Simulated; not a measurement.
# Al2O4H2Ni2Se2Sb4, BLYP +U: a self-consistent calculation at fixed positions

Program: an electronic-structure code (development build), plane waves with its own PAW datasets. The cell is a stack of two films. It was generated, and needn't be a real material.

## Input

Lengths are in Å, energies in eV and positions fractional. Keys for the starting density, mixing and convergence are left out.

```yaml
crystal:
  lattice:
    - [3.512381, 0.039883, -0.013409]
    - [-0.047854, -4.07715, 0.012383]
    - [-0.063621, -0.048967, 16.612268]
  atoms:
    - { symbol: Al, position: [0.6429, 0.351097, 0.093252] }
    - { symbol: Al, position: [0.136161, 0.827779, 0.214082] }
    - { symbol: O, position: [0.647886, 0.597709, 0.173649] }
    - { symbol: O, position: [0.14765, 0.559474, 0.063674] }
    - { symbol: O, position: [0.648061, 0.094361, 0.015361] }
    - { symbol: O, position: [0.146257, 0.071232, 0.128299] }
    - { symbol: H, position: [0.625751, 0.272284, 0.218619] }
    - { symbol: H, position: [0.173418, 0.857266, 0.097333] }
    - { symbol: Ni, position: [0.547112, 0.130902, 0.890967] }
    - { symbol: Ni, position: [0.026532, 0.662587, 0.890735] }
    - { symbol: Se, position: [0.525781, 0.63748, 0.722548] }
    - { symbol: Se, position: [0.032758, 0.140296, 0.335669] }
    - { symbol: Sb, position: [0.567203, 0.650601, 0.392309] }
    - { symbol: Sb, position: [0.067371, 0.137746, 0.653375] }
    - { symbol: Sb, position: [0.575783, 0.12419, 0.518022] }
    - { symbol: Sb, position: [0.03819, 0.623276, 0.519466] }
kpoints:
  mp_grid: { grid: [5, 5, 1], shift: [0.5, 0.5, 0.5] }
magnetization:
  spin_polarized: true
scf:
  occupations: { method: fermi_dirac, width: 0.0448 }
hamiltonian:
  pseudopotentials: { kind: paw }
  xc: blyp
  hubbard:
    projectors: all-electron-ortho-atomic
    sites: [{ species: Ni, l: d, u_eff: 2.63 }]
basis:
  ecutwfc: 420
```

## Result

- Free energy: -52038.8532 eV per cell, -3252.4283 eV per atom (its zero depends on the PAW datasets)
- Energy extrapolated to zero smearing: -52038.8296 eV per cell
- Valence electrons: 160
- k-points at the start of the run: 13
- Spin: collinear
- Total spin moment of the cell: about 2.2 μB

Electrons near each atom are the smooth valence density's integral over a sphere (radii in Å: Al 1.40, O 0.95, H 0.66, Ni 1.38, Se 1.40, Sb 1.40). The spheres may overlap, only waves up to 11 Å⁻¹ are summed, and the values aren't ionic charges. The spin moments are the program's own, from other spheres that don't overlap.

| Atom | Electrons | Spin moment, μB |
|---|---|---|
| Al 1 | 4.20 | 0.00 |
| Al 2 | 2.82 | 0.00 |
| O 3 | 5.77 | -0.07 |
| O 4 | 5.69 | 0.15 |
| O 5 | 5.62 | 0.31 |
| O 6 | 5.96 | 0.01 |
| H 7 | 0.54 | -0.12 |
| H 8 | 1.04 | 0.00 |
| Ni 9 | 17.13 | 0.93 |
| Ni 10 | 16.95 | 1.02 |
| Se 11 | 14.93 | -0.04 |
| Se 12 | 15.19 | -0.01 |
| Sb 13 | 13.34 | 0.00 |
| Sb 14 | 13.16 | 0.01 |
| Sb 15 | 13.66 | 0.00 |
| Sb 16 | 13.69 | 0.00 |

Long-wave Fourier components of the smooth valence density, as its integral over the cell times exp(-iG·r), in electrons:

| h k l | d, Å | Re | Im |
|---|---|---|---|
| 0 0 1 | 16.612 | -9.83 | 12.6 |
| 0 0 2 | 8.306 | 15.0 | 15.8 |
| 0 0 3 | 5.537 | -4.33 | 6.35 |
| 0 0 4 | 4.153 | -26.3 | 9.22 |
| 0 1 0 | 4.076 | 3.05 | 1.79 |
| 0 1 1 | 3.964 | -4.33 | -1.29 |
| 0 1 -1 | 3.954 | 6.60 | 3.56 |
| 0 1 2 | 3.668 | -1.57 | -1.40 |
| 0 1 -2 | 3.651 | 7.97 | -3.89 |
| 1 0 0 | 3.512 | 1.04 | 3.45 |
| 1 0 -1 | 3.441 | -2.05 | 6.99 |
| 1 0 1 | 3.430 | -2.19 | -9.60 |
| 0 0 5 | 3.322 | -46.5 | 13.0 |
| 0 1 3 | 3.292 | 22.3 | 2.56 |

This state isn't known to be the ground state.
